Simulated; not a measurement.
# Hf2Zn3K, r2SCAN: a self-consistent calculation at fixed positions

Program: an electronic-structure code (development build), plane waves with its own PAW datasets. The cell is a crystal's, with a point defect. It was generated, and needn't be a real material.

## Input

Lengths are in Å, energies in eV and positions fractional. Keys for the starting density, mixing and convergence are left out.

```yaml
crystal:
  lattice:
    - [0.011931, 4.015361, 3.931531]
    - [3.816612, -0.066274, 4.009736]
    - [3.831478, 4.108432, -0.08114]
  atoms:
    - { symbol: Hf, position: [0.030048, 0.987177, 0.976165] }
    - { symbol: Hf, position: [0.268218, 0.264087, 0.271349] }
    - { symbol: Zn, position: [0.580743, 0.654087, 0.665347] }
    - { symbol: Zn, position: [0.154264, 0.583308, 0.652604] }
    - { symbol: Zn, position: [0.607951, 0.618615, 0.10852] }
    - { symbol: K, position: [0.666821, 0.092851, 0.611383] }
kpoints:
  mp_grid: { grid: [4, 4, 4], shift: [0.0, 0.5, 0.5] }
magnetization:
  spin_polarized: false
scf:
  occupations: { method: fermi_dirac, width: 0.1141 }
  lower_state_search: "off"
hamiltonian:
  pseudopotentials: { kind: paw }
  xc: r2scan
basis:
  ecutwfc: 500
```

## Result

- Free energy: -42981.5108 eV per cell, -7163.5851 eV per atom (its zero depends on the PAW datasets)
- Energy extrapolated to zero smearing: -42981.4038 eV per cell
- Valence electrons: 97
- k-points at the start of the run: 32
- Spin: not polarised

Electrons near each atom are the smooth valence density's integral over a sphere (radii in Å: Hf 1.40, Zn 1.40, K 1.40). The spheres may overlap, only waves up to 11 Å⁻¹ are summed, and the values aren't ionic charges.

| Atom | Electrons |
|---|---|
| Hf 1 | 23.74 |
| Hf 2 | 23.70 |
| Zn 3 | 11.33 |
| Zn 4 | 11.23 |
| Zn 5 | 11.25 |
| K 6 | 8.15 |

Long-wave Fourier components of the smooth valence density, as its integral over the cell times exp(-iG·r), in electrons:

| h k l | d, Å | Re | Im |
|---|---|---|---|
| 0 0 1 | 4.652 | 10.1 | -3.04 |
| 0 1 0 | 4.629 | 3.08 | -3.00 |
| 1 1 1 | 4.535 | 19.0 | 6.94 |
| 1 0 0 | 4.516 | 4.13 | -16.5 |
| 1 0 1 | 4.093 | 1.18 | 7.05 |
| 1 1 0 | 4.009 | 2.23 | -1.49 |
| 0 1 1 | 3.818 | -6.28 | 6.07 |
| 0 1 -1 | 2.922 | 36.6 | 3.64 |
| 2 1 1 | 2.809 | 27.4 | -6.65 |
| 1 1 2 | 2.801 | 28.2 | -5.53 |
| 1 -1 0 | 2.782 | 35.9 | 4.91 |
| 1 0 -1 | 2.765 | 26.7 | -2.56 |
| 1 2 1 | 2.764 | 34.5 | 0.56 |
| 1 0 2 | 2.479 | 26.2 | 26.9 |

This state isn't known to be the ground state.
